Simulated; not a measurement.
# Te2Bi2S, PBE: a self-consistent calculation at fixed positions

Program: an electronic-structure code (development build), plane waves with its own PAW datasets. The cell is a crystal's, with a point defect. It was generated, and needn't be a real material.

## Input

Lengths are in Å, energies in eV and positions fractional. Keys for the starting density, mixing and convergence are left out.

```yaml
crystal:
  lattice:
    - [0.864591, -4.243113, 0.000135]
    - [0.85427, -2.026389, -3.658089]
    - [9.607911, 4.37374, 0.10627]
  atoms:
    - { symbol: Te, position: [0.972694, 0.97429, 0.993069] }
    - { symbol: Bi, position: [0.836847, 0.568628, 0.176693] }
    - { symbol: Bi, position: [0.244284, 0.408605, 0.843505] }
    - { symbol: S, position: [0.520613, 0.202562, 0.355615] }
    - { symbol: Te, position: [0.39363, 0.807209, 0.639775] }
kpoints:
  mp_grid: { grid: [5, 5, 2], shift: [0.5, 0.5, 0.5] }
magnetization:
  spin_polarized: false
scf:
  occupations: { method: fermi_dirac }
  lower_state_search: "off"
hamiltonian:
  pseudopotentials: { kind: paw }
  xc: pbe
basis:
  ecutwfc: 420
```

## Result

- Free energy: -39654.2834 eV per cell, -7930.8567 eV per atom (its zero depends on the PAW datasets)
- Energy extrapolated to zero smearing: -39654.2789 eV per cell
- Valence electrons: 68
- k-points at the start of the run: 25
- Spin: not polarised

Electrons near each atom are the smooth valence density's integral over a sphere (radii in Å: Te 1.40, Bi 1.40, S 1.32). The spheres may overlap, only waves up to 11 Å⁻¹ are summed, and the values aren't ionic charges.

| Atom | Electrons |
|---|---|
| Te 1 | 14.30 |
| Bi 2 | 12.65 |
| Bi 3 | 12.83 |
| S 4 | 5.01 |
| Te 5 | 13.93 |

Long-wave Fourier components of the smooth valence density, as its integral over the cell times exp(-iG·r), in electrons:

| h k l | d, Å | Re | Im |
|---|---|---|---|
| 0 0 1 | 10.229 | 15.9 | 7.02 |
| 0 0 2 | 5.114 | -2.12 | -5.68 |
| 1 0 -1 | 3.714 | 0.15 | 11.8 |
| 1 1 0 | 3.691 | -0.16 | -1.00 |
| 0 1 0 | 3.662 | -0.85 | 7.47 |
| 1 1 -1 | 3.642 | 2.68 | 4.14 |
| 1 0 0 | 3.622 | 3.95 | -5.78 |
| 0 1 1 | 3.572 | -3.09 | -0.16 |
| 0 0 3 | 3.410 | 4.95 | 8.37 |
| 1 0 -2 | 3.374 | 2.25 | -0.74 |
| 0 1 -1 | 3.337 | 2.27 | -7.11 |
| 1 1 1 | 3.323 | 1.44 | 14.9 |
| 1 1 -2 | 3.219 | 37.5 | 6.04 |
| 1 0 1 | 3.177 | 36.5 | -2.93 |

This state isn't known to be the ground state.
